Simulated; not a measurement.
# Li3, PBE: a self-consistent calculation at fixed positions

Program: an electronic-structure code (development build), plane waves with its own PAW datasets. The cell is a crystal's, with a point defect. It was generated, and needn't be a real material.

## Input

Lengths are in Å, energies in eV and positions fractional. Keys for the starting density, mixing and convergence are left out.

```yaml
crystal:
  lattice:
    - [-0.007875, 3.1483, 3.113518]
    - [3.25675, -0.024755, 3.130399]
    - [3.20807, 3.1165, 0.023925]
  atoms:
    - { symbol: Li, position: [0.249519, 0.252461, 0.229503] }
    - { symbol: Li, position: [0.732795, 0.752865, 0.745629] }
    - { symbol: Li, position: [0.510433, 0.499161, 0.498795] }
kpoints:
  mp_grid: { grid: [5, 5, 5], shift: [0.5, 0.5, 0.5] }
magnetization:
  spin_polarized: false
scf:
  occupations: { method: fermi_dirac }
  lower_state_search: "off"
hamiltonian:
  pseudopotentials: { kind: paw }
  xc: pbe
basis:
  ecutwfc: 420
```

## Result

- Free energy: -613.3030 eV per cell, -204.4343 eV per atom (its zero depends on the PAW datasets)
- Energy extrapolated to zero smearing: -613.2794 eV per cell
- Valence electrons: 9
- k-points at the start of the run: 63
- Spin: not polarised

Electrons near each atom are the smooth valence density's integral over a sphere (radii in Å: Li 1.40). The spheres may overlap, only waves up to 11 Å⁻¹ are summed, and the values aren't ionic charges.

| Atom | Electrons |
|---|---|
| Li 1 | 2.50 |
| Li 2 | 2.50 |
| Li 3 | 2.56 |

Long-wave Fourier components of the smooth valence density, as its integral over the cell times exp(-iG·r), in electrons:

| h k l | d, Å | Re | Im |
|---|---|---|---|
| 0 1 0 | 3.685 | -1.95 | -0.01 |
| 1 0 0 | 3.660 | -2.15 | 0.12 |
| 1 1 1 | 3.648 | -1.93 | 0.11 |
| 0 0 1 | 3.612 | -1.72 | 0.01 |
| 0 1 1 | 3.236 | -1.83 | -0.20 |
| 1 0 1 | 3.144 | -1.76 | -0.58 |
| 1 1 0 | 3.110 | -1.77 | -0.24 |
| 1 -1 0 | 2.275 | 4.73 | 0.12 |
| 1 2 1 | 2.257 | 4.71 | 0.24 |
| 1 1 2 | 2.235 | 4.64 | 0.54 |
| 1 0 -1 | 2.228 | 4.69 | -0.18 |
| 2 1 1 | 2.214 | 4.64 | 0.35 |
| 0 1 -1 | 2.208 | 4.68 | -0.30 |
| 0 2 1 | 1.955 | -1.62 | -0.03 |

This state isn't known to be the ground state.
